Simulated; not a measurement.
# Mn2Ti2O6, PBE: a self-consistent calculation at fixed positions

Program: an electronic-structure code (development build), plane waves with its own PAW datasets. The cell is a slab in vacuum. It was generated, and needn't be a real material.

## Input

Lengths are in Å, energies in eV and positions fractional. Keys for the starting density, mixing and convergence are left out.

```yaml
crystal:
  lattice:
    - [4.937424, 0.0, 0.0]
    - [2.27194, -4.410292, 0.0]
    - [0.0, 0.0, 12.741176]
  atoms:
    - { symbol: Mn, position: [0.174534, 0.215081, 0.147633] }
    - { symbol: Mn, position: [0.556502, 0.510656, 0.102808] }
    - { symbol: Ti, position: [0.815898, 0.862982, 0.295715] }
    - { symbol: Ti, position: [0.505109, 0.540365, 0.335455] }
    - { symbol: O, position: [0.971356, 0.495927, 0.033835] }
    - { symbol: O, position: [0.52982, 0.194311, 0.025845] }
    - { symbol: O, position: [0.195179, 0.913461, 0.011599] }
    - { symbol: O, position: [0.814332, 0.240521, 0.238967] }
    - { symbol: O, position: [0.160441, 0.576552, 0.21912] }
    - { symbol: O, position: [0.488722, 0.896689, 0.236779] }
kpoints:
  mp_grid: { grid: [4, 4, 1], shift: [0.5, 0.0, 0.0] }
magnetization:
  spin_polarized: false
scf:
  occupations: { method: gaussian, width: 0.0646 }
  lower_state_search: "off"
hamiltonian:
  pseudopotentials: { kind: paw }
  xc: pbe
basis:
  ecutwfc: 420
```

## Result

- Free energy: -16192.4698 eV per cell, -1619.2470 eV per atom (its zero depends on the PAW datasets)
- Energy extrapolated to zero smearing: -16192.4499 eV per cell
- Valence electrons: 90
- k-points at the start of the run: 8
- Spin: not polarised

Electrons near each atom are the smooth valence density's integral over a sphere (radii in Å: Mn 1.40, Ti 1.40, O 0.95). The spheres may overlap, only waves up to 11 Å⁻¹ are summed, and the values aren't ionic charges.

| Atom | Electrons |
|---|---|
| Mn 1 | 14.77 |
| Mn 2 | 14.29 |
| Ti 3 | 11.89 |
| Ti 4 | 10.92 |
| O 5 | 5.34 |
| O 6 | 5.33 |
| O 7 | 5.25 |
| O 8 | 5.67 |
| O 9 | 5.66 |
| O 10 | 5.78 |

Long-wave Fourier components of the smooth valence density, as its integral over the cell times exp(-iG·r), in electrons:

| h k l | d, Å | Re | Im |
|---|---|---|---|
| 0 0 1 | 12.741 | 31.0 | -61.5 |
| 0 0 2 | 6.371 | -14.1 | -19.8 |
| 0 1 0 | 4.410 | -11.5 | -3.88 |
| 1 0 0 | 4.389 | -9.73 | -0.87 |
| 0 0 3 | 4.247 | 8.69 | -1.96 |
| 1 1 0 | 4.226 | 4.90 | -6.30 |
| 0 1 1 | 4.168 | -5.49 | -3.71 |
| 0 1 -1 | 4.168 | -3.86 | -18.8 |
| 1 0 1 | 4.150 | 1.91 | -2.53 |
| 1 0 -1 | 4.150 | -2.41 | -15.7 |
| 1 1 1 | 4.011 | -4.93 | -10.4 |
| 1 1 -1 | 4.011 | 1.60 | -5.65 |
| 0 1 2 | 3.626 | -18.8 | 1.18 |
| 0 1 -2 | 3.626 | 12.4 | -11.2 |

This state isn't known to be the ground state.
